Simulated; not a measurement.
# VF3K, a composed functional: a self-consistent calculation at fixed positions

Program: an electronic-structure code (development build), plane waves with its own PAW datasets. The cell is strained, with displaced atoms. It was generated, and needn't be a real material.

## Input

Lengths are in Å, energies in eV and positions fractional. Keys for the starting density, mixing and convergence are left out.

```yaml
crystal:
  lattice:
    - [4.161031, 0.0061, -0.003005]
    - [0.0061, 4.158999, 0.016884]
    - [-0.003005, 0.016884, 4.144297]
  atoms:
    - { symbol: V, position: [0.497251, 0.484766, 0.507564], spin: 2.0 }
    - { symbol: F, position: [0.5086, 0.4917, 0.009877] }
    - { symbol: F, position: [0.004287, 0.493274, 0.510232] }
    - { symbol: F, position: [0.506986, 0.982711, 0.4831] }
    - { symbol: K, position: [0.000453, 0.997309, 0.003587] }
kpoints:
  mp_grid: { grid: [3, 3, 3], shift: [0, 0, 0] }
magnetization:
  spin_polarized: true
scf:
  occupations: { method: fermi_dirac, width: 0.0866 }
hamiltonian:
  pseudopotentials: { kind: paw }
  xc: { exchange: pbe, correlation: pbe, exx: { coeff: 0.281 } }
basis:
  ecutwfc: 420
```

## Result

The hybrid ran on the mesh above. Its free energy and density were then corrected to a 4×4×4 mesh, by adding the change that a PBE run showed between the two meshes.

- Free energy: -6882.0073 eV per cell, -1376.4015 eV per atom (its zero depends on the PAW datasets)
- Valence electrons: 43
- k-points at the start of the run: 14
- Spin: collinear
- Total spin moment of the cell: about 3.0 μB

Electrons near each atom are the smooth valence density's integral over a sphere (radii in Å: V 1.40, F 0.96, K 1.40). The spheres may overlap, only waves up to 11 Å⁻¹ are summed, and the values aren't ionic charges. The spin moments are the program's own, from other spheres that don't overlap.

| Atom | Electrons | Spin moment, μB |
|---|---|---|
| V 1 | 12.27 | 2.26 |
| F 2 | 6.78 | 0.03 |
| F 3 | 6.78 | 0.03 |
| F 4 | 6.78 | 0.03 |
| K 5 | 7.82 | 0.00 |

Long-wave Fourier components of the smooth valence density, as its integral over the cell times exp(-iG·r), in electrons:

| h k l | d, Å | Re | Im |
|---|---|---|---|
| 1 0 0 | 4.161 | -9.87 | 0.26 |
| 0 1 0 | 4.159 | -9.86 | -0.76 |
| 0 0 1 | 4.144 | -9.83 | -0.33 |
| 0 1 1 | 2.948 | 7.87 | -0.87 |
| 1 1 0 | 2.946 | 7.71 | 0.56 |
| 1 0 -1 | 2.938 | 7.65 | -0.43 |
| 1 -1 0 | 2.937 | 7.75 | -0.11 |
| 1 0 1 | 2.934 | 7.76 | 1.11 |
| 0 1 -1 | 2.924 | 7.61 | 1.32 |
| 1 1 1 | 2.406 | 11.2 | -0.23 |
| 1 -1 -1 | 2.404 | 11.1 | -1.24 |
| 1 1 -1 | 2.396 | 11.3 | -0.53 |
| 1 -1 1 | 2.389 | 11.1 | -0.93 |
| 2 0 0 | 2.080 | 21.8 | -0.85 |

This state isn't known to be the ground state.
